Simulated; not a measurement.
# CoH2, PBE: a self-consistent calculation at fixed positions

Program: an electronic-structure code (development build), plane waves with its own PAW datasets. The cell is a known structure type with other elements put in, then strained and with its atoms displaced. It was generated, and needn't be a real material.

## Input

Lengths are in Å, energies in eV and positions fractional. Keys for the starting density, mixing and convergence are left out.

```yaml
crystal:
  lattice:
    - [0.016818, 2.182882, 2.233234]
    - [2.17141, 0.012063, 2.237988]
    - [2.160694, 2.176922, 0.022779]
  atoms:
    - { symbol: Co, position: [0.058437, 0.052497, 0.891225] }
    - { symbol: H, position: [0.169395, 0.20572, 0.316659] }
    - { symbol: H, position: [0.78284, 0.859185, 0.786855] }
kpoints:
  mp_grid: { grid: [7, 7, 7], shift: [0.5, 0.5, 0.0] }
magnetization:
  spin_polarized: false
scf:
  occupations: { method: fermi_dirac }
  lower_state_search: "off"
hamiltonian:
  pseudopotentials: { kind: paw }
  xc: pbe
basis:
  ecutwfc: 420
```

## Result

- Free energy: -5156.5386 eV per cell, -1718.8462 eV per atom (its zero depends on the PAW datasets)
- Energy extrapolated to zero smearing: -5156.4964 eV per cell
- Valence electrons: 19
- k-points at the start of the run: 172
- Spin: not polarised

Electrons near each atom are the smooth valence density's integral over a sphere (radii in Å: Co 1.39, H 0.66). The spheres may overlap, only waves up to 11 Å⁻¹ are summed, and the values aren't ionic charges.

| Atom | Electrons |
|---|---|
| Co 1 | 16.83 |
| H 2 | 0.72 |
| H 3 | 0.70 |

Long-wave Fourier components of the smooth valence density, as its integral over the cell times exp(-iG·r), in electrons:

| h k l | d, Å | Re | Im |
|---|---|---|---|
| 1 1 1 | 2.542 | 10.7 | 0.23 |
| 0 1 0 | 2.524 | 11.3 | -3.80 |
| 1 0 0 | 2.517 | 11.0 | -4.02 |
| 0 0 1 | 2.508 | 8.63 | 7.24 |
| 1 1 0 | 2.224 | 7.37 | -6.69 |
| 1 0 1 | 2.174 | 8.85 | 3.44 |
| 0 1 1 | 2.158 | 8.83 | 4.06 |
| 2 1 1 | 1.561 | 7.17 | -2.83 |
| 1 2 1 | 1.558 | 7.18 | -2.60 |
| 0 1 -1 | 1.548 | 4.37 | -6.23 |
| 1 0 -1 | 1.539 | 4.08 | -6.17 |
| 1 1 2 | 1.533 | 6.04 | 4.25 |
| 1 -1 0 | 1.529 | 7.78 | -0.09 |
| 2 2 1 | 1.343 | 4.94 | -4.19 |

This state isn't known to be the ground state.
